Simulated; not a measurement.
# Te4Se2La2, r2SCAN +U: a self-consistent calculation at fixed positions

Program: an electronic-structure code (development build), plane waves with its own PAW datasets. The cell is strained, with displaced atoms. It was generated, and needn't be a real material.

## Input

Lengths are in Å, energies in eV and positions fractional. Keys for the starting density, mixing and convergence are left out.

```yaml
crystal:
  lattice:
    - [4.173701, -0.191831, 0.143609]
    - [2.654039, -12.704244, 0.042532]
    - [-0.144009, -0.009928, -4.441686]
  atoms:
    - { symbol: Te, position: [0.008727, 0.141268, 0.693306] }
    - { symbol: Te, position: [0.070883, 0.870425, 0.201084] }
    - { symbol: Te, position: [0.540786, 0.860081, 0.711251] }
    - { symbol: Te, position: [0.393414, 0.155457, 0.238149] }
    - { symbol: Se, position: [0.315173, 0.39939, 0.773502] }
    - { symbol: Se, position: [0.700693, 0.602109, 0.311586] }
    - { symbol: La, position: [0.161708, 0.652586, 0.742115] }
    - { symbol: La, position: [0.846334, 0.33896, 0.276023] }
kpoints:
  mp_grid: { grid: [5, 2, 4], shift: [0.0, 0.0, 0.0] }
magnetization:
  spin_polarized: false
scf:
  occupations: { method: fermi_dirac }
  lower_state_search: "off"
hamiltonian:
  pseudopotentials: { kind: paw }
  xc: r2scan
  hubbard:
    projectors: all-electron-ortho-atomic
    sites: [{ species: La, l: d, u_eff: 3.88 }]
basis:
  ecutwfc: 500
```

## Result

- Free energy: -51468.6680 eV per cell, -6433.5835 eV per atom (its zero depends on the PAW datasets)
- Energy extrapolated to zero smearing: -51468.6347 eV per cell
- Valence electrons: 118
- k-points at the start of the run: 22
- Spin: not polarised

Electrons near each atom are the smooth valence density's integral over a sphere (radii in Å: Te 1.40, Se 1.40, La 1.40). The spheres may overlap, only waves up to 11 Å⁻¹ are summed, and the values aren't ionic charges.

| Atom | Electrons |
|---|---|
| Te 1 | 14.20 |
| Te 2 | 14.09 |
| Te 3 | 14.14 |
| Te 4 | 14.27 |
| Se 5 | 15.18 |
| Se 6 | 15.22 |
| La 7 | 8.08 |
| La 8 | 8.17 |

Eigenvalues of the Hubbard occupation matrices (for one spin):

- La 7 5d: 0.12 0.13 0.15 0.17 0.22
- La 8 5d: 0.11 0.15 0.18 0.20 0.22

Long-wave Fourier components of the smooth valence density, as the integral over the cell of the density times exp(-iG·r), in electrons:

| h k l | d, Å | Re | Im |
|---|---|---|---|
| 0 1 0 | 12.569 | 2.40 | -1.82 |
| 0 2 0 | 6.284 | -9.25 | 0.66 |
| 0 0 1 | 4.434 | -7.09 | 0.36 |
| 0 1 1 | 4.194 | 4.64 | -1.67 |
| 0 3 0 | 4.189 | -20.6 | 6.24 |
| 0 1 -1 | 4.169 | -1.32 | 0.45 |
| 1 1 0 | 4.160 | -5.27 | -8.23 |
| 1 0 0 | 4.040 | -0.86 | -9.52 |
| 1 2 0 | 3.864 | 6.35 | -2.38 |
| 0 2 1 | 3.639 | -12.6 | 10.9 |
| 0 2 -1 | 3.607 | 13.6 | 7.77 |
| 1 -1 0 | 3.594 | 17.1 | -3.57 |
| 1 3 0 | 3.356 | -16.6 | 7.89 |
| 0 4 0 | 3.142 | -58.7 | 5.58 |

This state isn't known to be the ground state.
